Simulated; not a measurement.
# Se8Mg2Ag6, BLYP: a self-consistent calculation at fixed positions

Program: an electronic-structure code (development build), plane waves with its own PAW datasets. The cell is a known structure type with other elements put in, then strained and with its atoms displaced. It was generated, and needn't be a real material.

## Input

Lengths are in Å, energies in eV and positions fractional. Keys for the starting density, mixing and convergence are left out.

```yaml
crystal:
  lattice:
    - [7.789378, -0.022786, 0.013395]
    - [-0.019737, 6.800391, 0.001426]
    - [0.011113, 0.001366, 6.426665]
  atoms:
    - { symbol: Se, position: [0.47638, 0.332748, 0.110556] }
    - { symbol: Se, position: [0.98041, 0.636093, 0.675392] }
    - { symbol: Se, position: [0.23233, 0.130043, 0.639047] }
    - { symbol: Se, position: [0.266917, 0.855594, 0.124091] }
    - { symbol: Se, position: [0.757016, 0.120859, 0.66714] }
    - { symbol: Se, position: [0.779205, 0.880267, 0.125283] }
    - { symbol: Mg, position: [0.508206, 0.643312, 0.009797] }
    - { symbol: Mg, position: [0.02829, 0.328756, 0.513755] }
    - { symbol: Ag, position: [0.535086, 0.34344, 0.493761] }
    - { symbol: Ag, position: [0.998071, 0.636182, 0.989891] }
    - { symbol: Se, position: [0.477813, 0.662342, 0.660233] }
    - { symbol: Se, position: [0.968255, 0.325075, 0.181965] }
    - { symbol: Ag, position: [0.241625, 0.145921, 0.009087] }
    - { symbol: Ag, position: [0.244582, 0.818623, 0.471034] }
    - { symbol: Ag, position: [0.735129, 0.183627, 0.003005] }
    - { symbol: Ag, position: [0.749748, 0.857546, 0.498665] }
kpoints:
  mp_grid: { grid: [3, 3, 3], shift: [0.0, 0.5, 0.0] }
magnetization:
  spin_polarized: false
scf:
  occupations: { method: fermi_dirac }
  lower_state_search: "off"
hamiltonian:
  pseudopotentials: { kind: paw }
  xc: blyp
basis:
  ecutwfc: 420
```

## Result

- Free energy: -93322.3183 eV per cell, -5832.6449 eV per atom (its zero depends on the PAW datasets)
- Energy extrapolated to zero smearing: -93322.1270 eV per cell
- Valence electrons: 262
- k-points at the start of the run: 14
- Spin: not polarised

Electrons near each atom are the smooth valence density's integral over a sphere (radii in Å: Se 1.40, Mg 1.40, Ag 1.40). The spheres may overlap, only waves up to 11 Å⁻¹ are summed, and the values aren't ionic charges.

| Atom | Electrons |
|---|---|
| Se 1 | 15.47 |
| Se 2 | 15.71 |
| Se 3 | 15.32 |
| Se 4 | 15.66 |
| Se 5 | 15.74 |
| Se 6 | 15.34 |
| Mg 7 | 9.49 |
| Mg 8 | 9.66 |
| Ag 9 | 18.15 |
| Ag 10 | 18.65 |
| Se 11 | 15.26 |
| Se 12 | 15.37 |
| Ag 13 | 18.63 |
| Ag 14 | 18.40 |
| Ag 15 | 18.73 |
| Ag 16 | 18.52 |

Long-wave Fourier components of the smooth valence density, as its integral over the cell times exp(-iG·r), in electrons:

| h k l | d, Å | Re | Im |
|---|---|---|---|
| 1 0 0 | 7.789 | 3.49 | 3.24 |
| 0 1 0 | 6.800 | 13.9 | -4.01 |
| 0 0 1 | 6.427 | 7.03 | 2.09 |
| 1 -1 0 | 5.138 | -6.36 | -9.98 |
| 1 1 0 | 5.108 | 7.96 | 10.2 |
| 1 0 1 | 4.966 | 6.30 | 0.61 |
| 1 0 -1 | 4.949 | 12.8 | -0.91 |
| 0 1 1 | 4.672 | -7.23 | -17.7 |
| 0 1 -1 | 4.670 | 5.09 | -10.6 |
| 1 -1 1 | 4.017 | -8.43 | -8.13 |
| 1 -1 -1 | 4.009 | -5.90 | -11.3 |
| 1 1 1 | 4.004 | -10.0 | -2.07 |
| 1 1 -1 | 3.994 | -3.51 | 8.23 |
| 2 0 0 | 3.895 | -15.8 | 5.82 |

This state isn't known to be the ground state.
